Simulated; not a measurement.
# Cl10Pa2, r2SCAN: a self-consistent calculation at fixed positions

Program: an electronic-structure code (development build), plane waves with its own PAW datasets. The cell is disordered. It was generated, and needn't be a real material.

## Input

Lengths are in Å, energies in eV and positions fractional. Keys for the starting density, mixing and convergence are left out.

```yaml
crystal:
  lattice:
    - [7.40961, -1.827586, -0.336433]
    - [-0.330937, 7.302946, 0.739791]
    - [0.993553, -0.982535, 7.202626]
  atoms:
    - { symbol: Cl, position: [0.87167, 0.520684, 0.886829] }
    - { symbol: Cl, position: [0.741809, 0.187407, 0.119188] }
    - { symbol: Cl, position: [0.593553, 0.929309, 0.842668] }
    - { symbol: Cl, position: [0.019818, 0.501101, 0.225965] }
    - { symbol: Cl, position: [0.154919, 0.387234, 0.65747] }
    - { symbol: Cl, position: [0.264136, 0.267269, 0.030523] }
    - { symbol: Cl, position: [0.520336, 0.536249, 0.772669] }
    - { symbol: Cl, position: [0.413392, 0.150597, 0.668337] }
    - { symbol: Cl, position: [0.79513, 0.279108, 0.529035] }
    - { symbol: Cl, position: [0.971528, 0.912125, 0.045784] }
    - { symbol: Pa, position: [0.986093, 0.881804, 0.538023] }
    - { symbol: Pa, position: [0.478964, 0.730927, 0.301326] }
kpoints:
  mp_grid: { grid: [3, 3, 3], shift: [0.5, 0.5, 0.0] }
magnetization:
  spin_polarized: false
scf:
  occupations: { method: fermi_dirac }
  lower_state_search: "off"
hamiltonian:
  pseudopotentials: { kind: paw }
  xc: r2scan
basis:
  ecutwfc: 500
```

## Result

- Free energy: -38147.0640 eV per cell, -3178.9220 eV per atom (its zero depends on the PAW datasets)
- Energy extrapolated to zero smearing: -38146.6171 eV per cell
- Valence electrons: 96
- k-points at the start of the run: 14
- Spin: not polarised

Electrons near each atom are the smooth valence density's integral over a sphere (radii in Å: Cl 1.28, Pa 1.40). The spheres may overlap, only waves up to 11 Å⁻¹ are summed, and the values aren't ionic charges.

| Atom | Electrons |
|---|---|
| Cl 1 | 6.00 |
| Cl 2 | 6.01 |
| Cl 3 | 6.03 |
| Cl 4 | 6.03 |
| Cl 5 | 6.02 |
| Cl 6 | 6.03 |
| Cl 7 | 6.00 |
| Cl 8 | 6.02 |
| Cl 9 | 6.01 |
| Cl 10 | 6.04 |
| Pa 11 | 9.36 |
| Pa 12 | 9.40 |

Long-wave Fourier components of the smooth valence density, as its integral over the cell times exp(-iG·r), in electrons:

| h k l | d, Å | Re | Im |
|---|---|---|---|
| 0 0 1 | 7.284 | 1.10 | 6.65 |
| 1 0 0 | 7.273 | 4.48 | 6.25 |
| 0 1 0 | 7.041 | -1.81 | -2.31 |
| 1 -1 0 | 5.975 | 0.73 | 5.70 |
| 1 0 1 | 5.466 | -0.92 | -2.34 |
| 0 1 -1 | 5.078 | -8.38 | -2.46 |
| 0 1 1 | 5.046 | 5.57 | -3.39 |
| 1 0 -1 | 4.877 | -1.85 | 7.51 |
| 1 -1 1 | 4.860 | 10.1 | 8.26 |
| 1 1 0 | 4.466 | -4.40 | 2.70 |
| 1 -1 -1 | 4.411 | -6.39 | -7.30 |
| 1 1 1 | 3.924 | -10.9 | -6.26 |
| 1 1 -1 | 3.700 | -4.52 | 8.36 |
| 2 -1 0 | 3.685 | 0.95 | -24.4 |

This state isn't known to be the ground state.
